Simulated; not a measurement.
# S4Sb4I4, r2SCAN: a self-consistent calculation at fixed positions

Program: an electronic-structure code (development build), plane waves with its own PAW datasets. The cell matches entry 1537520 of the Crystallography Open Database, at 1.006 times its volume per atom.

## Input

Lengths are in Å, energies in eV and positions fractional. Keys for the starting density, mixing and convergence are left out.

```yaml
crystal:
  lattice:
    - [8.537628, 0.0, 0.0]
    - [0.0, 10.150959, 0.0]
    - [0.0, 0.0, 4.108483]
  atoms:
    - { symbol: S, position: [0.8404, 0.0498, 0.25] }
    - { symbol: S, position: [0.1596, 0.9502, 0.75] }
    - { symbol: S, position: [0.3404, 0.4502, 0.25] }
    - { symbol: S, position: [0.6596, 0.5498, 0.75] }
    - { symbol: Sb, position: [0.1189, 0.1243, 0.25] }
    - { symbol: Sb, position: [0.8811, 0.8757, 0.75] }
    - { symbol: Sb, position: [0.6189, 0.3757, 0.25] }
    - { symbol: Sb, position: [0.3811, 0.6243, 0.75] }
    - { symbol: I, position: [0.508, 0.8276, 0.25] }
    - { symbol: I, position: [0.492, 0.1724, 0.75] }
    - { symbol: I, position: [0.008, 0.6724, 0.25] }
    - { symbol: I, position: [0.992, 0.3276, 0.75] }
kpoints:
  mp_grid: { grid: [2, 2, 5], shift: [0.5, 0.0, 0.0] }
magnetization:
  spin_polarized: false
scf:
  occupations: { method: cold, width: 0.2302 }
  lower_state_search: "off"
hamiltonian:
  pseudopotentials: { kind: paw }
  xc: r2scan
total_charge: 1
basis:
  ecutwfc: 500
```

## Result

- Free energy: -59742.5773 eV per cell, -4978.5481 eV per atom (its zero depends on the PAW datasets)
- Energy extrapolated to zero smearing: -59742.5910 eV per cell
- Valence electrons: 151
- k-points at the start of the run: 6
- Spin: not polarised

Electrons near each atom are the smooth valence density's integral over a sphere (radii in Å: S 1.32, Sb 1.40, I 1.40). The spheres may overlap, only waves up to 11 Å⁻¹ are summed, and the values aren't ionic charges.

| Atom | Electrons |
|---|---|
| S 1 | 5.23 |
| S 2 | 5.23 |
| S 3 | 5.23 |
| S 4 | 5.23 |
| Sb 5 | 12.82 |
| Sb 6 | 12.82 |
| Sb 7 | 12.82 |
| Sb 8 | 12.82 |
| I 9 | 15.02 |
| I 10 | 15.02 |
| I 11 | 15.02 |
| I 12 | 15.02 |

Long-wave Fourier components of the smooth valence density, as its integral over the cell times exp(-iG·r), in electrons:

| h k l | d, Å | Re | Im |
|---|---|---|---|
| 1 1 0 | 6.534 | 9.24 | 0.00 |
| 1 -1 0 | 6.534 | 9.24 | 0.00 |
| 0 2 0 | 5.075 | -16.2 | 0.00 |
| 1 2 0 | 4.363 | -24.3 | 0.00 |
| 1 -2 0 | 4.363 | 24.3 | 0.00 |
| 2 0 0 | 4.269 | 47.6 | 0.00 |
| 2 1 0 | 3.935 | -21.1 | 0.00 |
| 2 -1 0 | 3.935 | 21.1 | 0.00 |
| 0 1 1 | 3.808 | 9.03 | 0.00 |
| 0 1 -1 | 3.808 | -9.03 | 0.00 |
| 1 1 1 | 3.478 | -7.46 | 0.00 |
| 1 1 -1 | 3.478 | 7.46 | 0.00 |
| 1 -1 1 | 3.478 | -7.46 | 0.00 |
| 1 -1 -1 | 3.478 | 7.46 | 0.00 |

This state isn't known to be the ground state.
